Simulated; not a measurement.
# Bi2Zn2, PBE: a self-consistent calculation at fixed positions

Program: an electronic-structure code (development build), plane waves with its own PAW datasets. The cell is strained, with displaced atoms. It was generated, and needn't be a real material.

## Input

Lengths are in Å, energies in eV and positions fractional. Keys for the starting density, mixing and convergence are left out.

```yaml
crystal:
  lattice:
    - [2.229768, 3.877704, 0.024459]
    - [-2.325108, 3.932749, 0.020665]
    - [0.006116, 0.041999, 7.203424]
  atoms:
    - { symbol: Bi, position: [0.336665, 0.332905, 0.371173] }
    - { symbol: Bi, position: [0.664253, 0.677207, 0.880731] }
    - { symbol: Zn, position: [0.327161, 0.3354, 0.993557] }
    - { symbol: Zn, position: [0.676245, 0.656093, 0.48938] }
kpoints:
  mp_grid: { grid: [5, 5, 3], shift: [0.0, 0.5, 0.5] }
magnetization:
  spin_polarized: false
scf:
  occupations: { method: fermi_dirac }
  lower_state_search: "off"
hamiltonian:
  pseudopotentials: { kind: paw }
  xc: pbe
basis:
  ecutwfc: 420
```

## Result

- Free energy: -31430.1634 eV per cell, -7857.5408 eV per atom (its zero depends on the PAW datasets)
- Energy extrapolated to zero smearing: -31430.1076 eV per cell
- Valence electrons: 54
- k-points at the start of the run: 38
- Spin: not polarised

Electrons near each atom are the smooth valence density's integral over a sphere (radii in Å: Bi 1.40, Zn 1.40). The spheres may overlap, only waves up to 11 Å⁻¹ are summed, and the values aren't ionic charges.

| Atom | Electrons |
|---|---|
| Bi 1 | 12.86 |
| Bi 2 | 12.85 |
| Zn 3 | 11.20 |
| Zn 4 | 11.15 |

Long-wave Fourier components of the smooth valence density, as its integral over the cell times exp(-iG·r), in electrons:

| h k l | d, Å | Re | Im |
|---|---|---|---|
| 0 0 1 | 7.203 | 0.57 | -0.85 |
| 0 1 0 | 3.976 | -19.7 | 0.02 |
| 1 1 0 | 3.904 | -19.9 | 0.21 |
| 1 0 0 | 3.893 | -18.9 | 0.11 |
| 0 0 2 | 3.602 | 18.5 | 20.6 |
| 0 1 1 | 3.487 | -9.88 | -3.18 |
| 0 1 -1 | 3.475 | 11.0 | -4.57 |
| 1 1 1 | 3.449 | 9.20 | 4.45 |
| 1 0 1 | 3.435 | -10.3 | -4.71 |
| 1 1 -1 | 3.416 | -10.8 | 4.61 |
| 1 0 -1 | 3.414 | 9.56 | -5.38 |
| 0 1 2 | 2.675 | -8.91 | -6.90 |
| 0 1 -2 | 2.664 | -7.86 | 7.81 |
| 1 1 2 | 2.663 | -7.89 | -8.65 |

This state isn't known to be the ground state.
